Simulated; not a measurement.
# Sr7Se7, PBE: a self-consistent calculation at fixed positions

Program: an electronic-structure code (development build), plane waves with its own PAW datasets. The cell is a slab in vacuum. It was generated, and needn't be a real material.

## Input

Lengths are in Å, energies in eV and positions fractional. Keys for the starting density, mixing and convergence are left out.

```yaml
crystal:
  lattice:
    - [4.404775, 0.0, 0.0]
    - [2.165299, 3.934842, 0.0]
    - [0.0, 0.0, 41.37428674]
  atoms:
    - { symbol: Sr, position: [0.211972, 0.27956, 0.23726041] }
    - { symbol: Sr, position: [0.458243, 0.73705, 0.32889187] }
    - { symbol: Sr, position: [0.830887, 0.04123, 0.41645325] }
    - { symbol: Sr, position: [0.225638, 0.332492, 0.50678655] }
    - { symbol: Sr, position: [0.563191, 0.788779, 0.60420721] }
    - { symbol: Sr, position: [0.810099, 0.097158, 0.69750989] }
    - { symbol: Sr, position: [0.143682, 0.592148, 0.79908886] }
    - { symbol: Se, position: [0.508809, 0.618668, 0.20091114] }
    - { symbol: Se, position: [0.8029, 0.022018, 0.29048908] }
    - { symbol: Se, position: [0.15146, 0.428254, 0.38043504] }
    - { symbol: Se, position: [0.430887, 0.747946, 0.46425655] }
    - { symbol: Se, position: [0.917094, 0.028438, 0.5648432] }
    - { symbol: Se, position: [0.125242, 0.451128, 0.64975113] }
    - { symbol: Se, position: [0.494323, 0.829412, 0.7472953] }
kpoints:
  mp_grid: { grid: [5, 5, 1], shift: [0.0, 0.5, 0.0] }
magnetization:
  spin_polarized: false
scf:
  occupations: { method: fermi_dirac }
hamiltonian:
  pseudopotentials: { kind: paw }
  xc: pbe
basis:
  ecutwfc: 420
```

## Result

- Free energy: -63116.4924 eV per cell, -4508.3209 eV per atom (its zero depends on the PAW datasets)
- Energy extrapolated to zero smearing: -63116.3709 eV per cell
- Valence electrons: 182
- k-points at the start of the run: 13
- Spin: not polarised

Electrons near each atom are the smooth valence density's integral over a sphere (radii in Å: Sr 1.40, Se 1.40). The spheres may overlap, only waves up to 11 Å⁻¹ are summed, and the values aren't ionic charges.

| Atom | Electrons |
|---|---|
| Sr 1 | 8.04 |
| Sr 2 | 8.02 |
| Sr 3 | 8.05 |
| Sr 4 | 7.97 |
| Sr 5 | 8.05 |
| Sr 6 | 7.97 |
| Sr 7 | 7.93 |
| Se 8 | 14.88 |
| Se 9 | 15.07 |
| Se 10 | 15.10 |
| Se 11 | 15.08 |
| Se 12 | 15.05 |
| Se 13 | 15.04 |
| Se 14 | 14.99 |

Long-wave Fourier components of the smooth valence density, as its integral over the cell times exp(-iG·r), in electrons:

| h k l | d, Å | Re | Im |
|---|---|---|---|
| 0 0 1 | 41.374 | -81.3 | -8.25 |
| 0 0 2 | 20.687 | -34.8 | -1.56 |
| 0 0 3 | 13.791 | 8.19 | 2.37 |
| 0 0 4 | 10.344 | 16.2 | 6.85 |
| 0 0 5 | 8.275 | 17.9 | -1.38 |
| 0 0 6 | 6.896 | -10.4 | 0.00 |
| 0 0 7 | 5.911 | -10.5 | -11.9 |
| 0 0 8 | 5.172 | -6.45 | 2.35 |
| 0 0 9 | 4.597 | 5.85 | 11.2 |
| 0 0 10 | 4.137 | 7.61 | 18.4 |
| 0 1 0 | 3.935 | 0.89 | 18.1 |
| 0 1 1 | 3.917 | -14.2 | 4.54 |
| 0 1 -1 | 3.917 | -1.87 | -5.61 |
| 0 1 2 | 3.865 | 1.23 | -7.63 |

This state isn't known to be the ground state.
